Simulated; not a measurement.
# C2Br2O4Pb2, a composed functional: a self-consistent calculation at fixed positions

Program: an electronic-structure code (development build), plane waves with its own PAW datasets. The cell is a known structure type with other elements put in, then strained and with its atoms displaced. It was generated, and needn't be a real material.

## Input

Lengths are in Å, energies in eV and positions fractional. Keys for the starting density, mixing and convergence are left out.

```yaml
crystal:
  lattice:
    - [3.042347, 2.957125, 0.071242]
    - [3.00885, -2.923231, -0.082373]
    - [0.892608, -0.24056, -9.32585]
  atoms:
    - { symbol: C, position: [0.634767, 0.384245, 0.499426] }
    - { symbol: C, position: [0.374691, 0.645274, 0.500072] }
    - { symbol: Br, position: [0.287612, 0.278652, 0.876632] }
    - { symbol: Br, position: [0.723502, 0.743311, 0.116057] }
    - { symbol: O, position: [0.79284, 0.32129, 0.613319] }
    - { symbol: O, position: [0.677329, 0.219462, 0.384369] }
    - { symbol: O, position: [0.216977, 0.661247, 0.387202] }
    - { symbol: O, position: [0.320606, 0.794201, 0.605177] }
    - { symbol: Pb, position: [0.774186, 0.771877, 0.783471] }
    - { symbol: Pb, position: [0.241273, 0.216579, 0.221737] }
kpoints:
  mp_grid: { grid: [4, 4, 2], shift: [0.0, 0.5, 0.0] }
magnetization:
  spin_polarized: false
scf:
  occupations: { method: fermi_dirac }
  lower_state_search: "off"
hamiltonian:
  pseudopotentials: { kind: paw }
  xc: { exchange: rpbe, correlation: lyp }
basis:
  ecutwfc: 420
```

## Result

- Free energy: -32176.1191 eV per cell, -3217.6119 eV per atom (its zero depends on the PAW datasets)
- Energy extrapolated to zero smearing: -32176.1191 eV per cell
- Valence electrons: 74
- k-points at the start of the run: 16
- Spin: not polarised

Electrons near each atom are the smooth valence density's integral over a sphere (radii in Å: C 1.06, Br 1.40, O 0.95, Pb 1.40). The spheres may overlap, only waves up to 11 Å⁻¹ are summed, and the values aren't ionic charges.

| Atom | Electrons |
|---|---|
| C 1 | 5.19 |
| C 2 | 5.70 |
| Br 3 | 6.16 |
| Br 4 | 6.15 |
| O 5 | 5.92 |
| O 6 | 5.84 |
| O 7 | 5.97 |
| O 8 | 6.00 |
| Pb 9 | 11.79 |
| Pb 10 | 11.80 |

Long-wave Fourier components of the smooth valence density, as its integral over the cell times exp(-iG·r), in electrons:

| h k l | d, Å | Re | Im |
|---|---|---|---|
| 0 0 1 | 9.315 | -10.9 | -0.18 |
| 0 0 2 | 4.657 | -8.91 | 0.79 |
| 1 0 0 | 4.240 | -5.68 | -0.02 |
| 0 1 0 | 4.171 | -4.00 | 0.17 |
| 0 1 1 | 3.965 | -7.30 | -0.33 |
| 1 0 1 | 3.904 | -8.61 | 1.60 |
| 1 0 -1 | 3.814 | 17.1 | -0.36 |
| 0 1 -1 | 3.666 | 17.5 | 0.67 |
| 0 1 2 | 3.283 | -4.55 | -0.15 |
| 1 0 2 | 3.184 | -4.04 | -0.19 |
| 0 0 3 | 3.105 | -7.31 | 0.51 |
| 1 0 -2 | 3.088 | -5.72 | 0.31 |
| 1 1 0 | 3.011 | -2.09 | 0.15 |
| 0 1 -2 | 2.957 | -6.21 | 2.47 |

This state isn't known to be the ground state.
